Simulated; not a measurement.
# Br2Ba2H2, PBE: a self-consistent calculation at fixed positions

Program: an electronic-structure code (development build), plane waves with its own PAW datasets. The cell is strained, with displaced atoms. It was generated, and needn't be a real material.

## Input

Lengths are in Å, energies in eV and positions fractional. Keys for the starting density, mixing and convergence are left out.

```yaml
crystal:
  lattice:
    - [4.499869, -0.07541, 0.028659]
    - [-0.07541, 4.421619, 0.061676]
    - [0.046731, 0.100571, 7.287383]
  atoms:
    - { symbol: Br, position: [0.248325, 0.231449, 0.657205] }
    - { symbol: Br, position: [0.757954, 0.755227, 0.359354] }
    - { symbol: Ba, position: [0.250926, 0.232128, 0.199614] }
    - { symbol: Ba, position: [0.751232, 0.737238, 0.799118] }
    - { symbol: H, position: [0.744443, 0.257622, 0.99784] }
    - { symbol: H, position: [0.254436, 0.744156, 0.980724] }
kpoints:
  mp_grid: { grid: [4, 4, 3], shift: [0.0, 0.0, 0.0] }
magnetization:
  spin_polarized: false
scf:
  occupations: { method: fermi_dirac }
  lower_state_search: "off"
hamiltonian:
  pseudopotentials: { kind: paw }
  xc: pbe
basis:
  ecutwfc: 420
```

## Result

- Free energy: -17505.6839 eV per cell, -2917.6140 eV per atom (its zero depends on the PAW datasets)
- Energy extrapolated to zero smearing: -17505.6839 eV per cell
- Valence electrons: 36
- k-points at the start of the run: 26
- Spin: not polarised

Electrons near each atom are the smooth valence density's integral over a sphere (radii in Å: Br 1.40, Ba 1.40, H 0.66). The spheres may overlap, only waves up to 11 Å⁻¹ are summed, and the values aren't ionic charges.

| Atom | Electrons |
|---|---|
| Br 1 | 6.14 |
| Br 2 | 6.14 |
| Ba 3 | 7.35 |
| Ba 4 | 7.37 |
| H 5 | 0.65 |
| H 6 | 0.64 |

Long-wave Fourier components of the smooth valence density, as the integral over the cell of the density times exp(-iG·r), in electrons:

| h k l | d, Å | Re | Im |
|---|---|---|---|
| 0 0 1 | 7.285 | -0.21 | 0.56 |
| 1 0 0 | 4.498 | 0.24 | 0.01 |
| 0 1 0 | 4.418 | 0.82 | 0.06 |
| 1 0 1 | 3.850 | -2.88 | -0.43 |
| 0 1 1 | 3.826 | -3.23 | -1.00 |
| 1 0 -1 | 3.804 | 2.41 | -0.30 |
| 0 1 -1 | 3.732 | 2.36 | 0.21 |
| 0 0 2 | 3.642 | -7.96 | 0.42 |
| 1 -1 0 | 3.207 | 12.4 | -1.20 |
| 1 1 0 | 3.100 | -11.7 | -0.78 |
| 1 -1 -1 | 2.947 | -3.05 | -0.11 |
| 1 -1 1 | 2.924 | -2.80 | 0.05 |
| 1 1 1 | 2.882 | 3.18 | -0.20 |
| 0 1 2 | 2.850 | -9.01 | -0.11 |

This state isn't known to be the ground state.
